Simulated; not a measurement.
# Ge2Zr2O8, PBE with spin-orbit coupling: a self-consistent calculation at fixed positions

Program: an electronic-structure code (development build), plane waves with its own PAW datasets. The cell is a known structure type with other elements put in, at an estimated volume. It was generated, and needn't be a real material.

## Input

Lengths are in Å, energies in eV and positions fractional. Keys for the starting density, mixing and convergence are left out.

```yaml
crystal:
  lattice:
    - [0.0, 4.870352, 0.0]
    - [4.870352, 0.0, 0.0]
    - [2.435176, 2.435176, -5.257516]
  atoms:
    - { symbol: Ge, position: [0.0, 0.0, 0.0] }
    - { symbol: Ge, position: [0.75, 0.25, 0.5] }
    - { symbol: Zr, position: [0.5, 0.5, 0.0] }
    - { symbol: Zr, position: [0.25, 0.75, 0.5] }
    - { symbol: O, position: [0.257, 0.3509, 0.8338] }
    - { symbol: O, position: [0.1009, 0.1592, 0.3338] }
    - { symbol: O, position: [0.9092, 0.8153, 0.8338] }
    - { symbol: O, position: [0.5653, 0.507, 0.3338] }
    - { symbol: O, position: [0.493, 0.8991, 0.6662] }
    - { symbol: O, position: [0.6491, 0.0908, 0.1662] }
    - { symbol: O, position: [0.8408, 0.4347, 0.6662] }
    - { symbol: O, position: [0.1847, 0.743, 0.1662] }
kpoints:
  mp_grid: { grid: [4, 4, 4], shift: [0.0, 0.0, 0.0] }
magnetization:
  noncollinear: true
  spin_orbit: true
scf:
  occupations: { method: fermi_dirac }
hamiltonian:
  pseudopotentials: { kind: paw_fr }
  xc: pbe
basis:
  ecutwfc: 420
```

## Result

- Free energy: -21509.3795 eV per cell, -1792.4483 eV per atom (its zero depends on the PAW datasets)
- Energy extrapolated to zero smearing: -21509.3795 eV per cell
- Valence electrons: 100
- k-points at the start of the run: 64 (the crystal's symmetry wasn't imposed)
- Spin: spinor wavefunctions, with every site's spin moment under 0.01 μB

Electrons near each atom are the smooth valence density's integral over a sphere (radii in Å: Ge 1.40, Zr 1.40, O 0.95). The spheres may overlap, only waves up to 11 Å⁻¹ are summed, and the values aren't ionic charges.

| Atom | Electrons |
|---|---|
| Ge 1 | 14.66 |
| Ge 2 | 14.66 |
| Zr 3 | 10.23 |
| Zr 4 | 10.23 |
| O 5 | 5.82 |
| O 6 | 5.82 |
| O 7 | 5.82 |
| O 8 | 5.82 |
| O 9 | 5.82 |
| O 10 | 5.82 |
| O 11 | 5.82 |
| O 12 | 5.82 |

Long-wave Fourier components of the smooth valence density, as its integral over the cell times exp(-iG·r), in electrons:

| h k l | d, Å | Re | Im |
|---|---|---|---|
| 0 1 0 | 4.419 | 3.27 | -3.27 |
| 0 1 1 | 4.419 | 3.27 | 3.27 |
| 1 0 0 | 4.419 | 3.27 | 3.27 |
| 1 0 1 | 4.419 | 3.27 | -3.27 |
| 1 1 0 | 2.881 | 28.7 | 0.00 |
| 1 1 2 | 2.881 | 28.7 | 0.00 |
| 1 -1 1 | 2.881 | 28.7 | 0.00 |
| 1 -1 -1 | 2.881 | 28.7 | 0.00 |
| 0 1 2 | 2.845 | 8.72 | -8.72 |
| 0 1 -1 | 2.845 | 8.72 | 8.72 |
| 1 0 2 | 2.845 | 8.72 | 8.72 |
| 1 0 -1 | 2.845 | 8.72 | -8.72 |
| 0 0 2 | 2.629 | 11.4 | 0.00 |
| 0 2 1 | 2.435 | 1.85 | 0.00 |

This state isn't known to be the ground state.
